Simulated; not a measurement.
# Na2Cu2F6, RPBE +U: a self-consistent calculation at fixed positions

Program: an electronic-structure code (development build), plane waves with its own PAW datasets. The cell is a known structure type with other elements put in, at an estimated volume. It was generated, and needn't be a real material.

## Input

Lengths are in Å, energies in eV and positions fractional. Keys for the starting density, mixing and convergence are left out.

```yaml
crystal:
  lattice:
    - [2.71588935, 4.70405353, 0.0]
    - [-2.71588935, 4.70405353, 0.0]
    - [0.0, -3.13603602, 5.2980667]
  atoms:
    - { symbol: Na, position: [0.357, 0.357, 0.071] }
    - { symbol: Na, position: [0.643, 0.643, 0.929] }
    - { symbol: Cu, position: [0.1494, 0.1494, 0.4482] }
    - { symbol: Cu, position: [0.8506, 0.8506, 0.5518] }
    - { symbol: F, position: [0.545, 0.981, 0.717] }
    - { symbol: F, position: [0.191, 0.545, 0.717] }
    - { symbol: F, position: [0.981, 0.191, 0.717] }
    - { symbol: F, position: [0.455, 0.019, 0.283] }
    - { symbol: F, position: [0.809, 0.455, 0.283] }
    - { symbol: F, position: [0.019, 0.809, 0.283] }
kpoints:
  mp_grid: { grid: [4, 4, 4], shift: [0.0, 0.0, 0.5] }
magnetization:
  spin_polarized: false
scf:
  occupations: { method: fermi_dirac }
  lower_state_search: "off"
hamiltonian:
  pseudopotentials: { kind: paw }
  xc: rpbe
  hubbard:
    projectors: all-electron-ortho-atomic
    sites: [{ species: Cu, l: d, u_eff: 4.09 }]
basis:
  ecutwfc: 420
```

## Result

- Free energy: -21101.9903 eV per cell, -2110.1990 eV per atom (its zero depends on the PAW datasets)
- Energy extrapolated to zero smearing: -21101.8614 eV per cell
- Valence electrons: 98
- k-points at the start of the run: 12
- Spin: not polarised

Electrons near each atom are the smooth valence density's integral over a sphere (radii in Å: Na 1.40, Cu 1.40, F 0.96). The spheres may overlap, only waves up to 11 Å⁻¹ are summed, and the values aren't ionic charges.

| Atom | Electrons |
|---|---|
| Na 1 | 8.24 |
| Na 2 | 8.24 |
| Cu 3 | 18.69 |
| Cu 4 | 18.69 |
| F 5 | 6.70 |
| F 6 | 6.70 |
| F 7 | 6.70 |
| F 8 | 6.70 |
| F 9 | 6.70 |
| F 10 | 6.70 |

Eigenvalues of the Hubbard occupation matrices (for one spin):

- Cu 3 3d: 0.85 0.85 1.00 1.00 1.00
- Cu 4 3d: 0.85 0.85 1.00 1.00 1.00

Long-wave Fourier components of the smooth valence density, as the integral over the cell of the density times exp(-iG·r), in electrons:

| h k l | d, Å | Re | Im |
|---|---|---|---|
| 0 0 1 | 5.298 | -26.2 | 0.00 |
| 1 1 -1 | 4.511 | 15.1 | 0.00 |
| 0 1 0 | 4.511 | 15.1 | 0.00 |
| 1 0 0 | 4.511 | 15.1 | 0.00 |
| 0 1 -1 | 4.048 | -20.5 | 0.00 |
| 1 1 0 | 4.048 | -20.5 | 0.00 |
| 1 0 -1 | 4.048 | -20.5 | 0.00 |
| 1 1 -2 | 3.035 | -30.9 | 0.00 |
| 0 1 1 | 3.035 | -30.9 | 0.00 |
| 1 0 1 | 3.035 | -30.9 | 0.00 |
| 1 2 -1 | 2.716 | 27.1 | 0.00 |
| 1 -1 0 | 2.716 | 27.1 | 0.00 |
| 2 1 -1 | 2.716 | 27.1 | 0.00 |
| 0 0 2 | 2.649 | 1.58 | 0.00 |

This state isn't known to be the ground state.
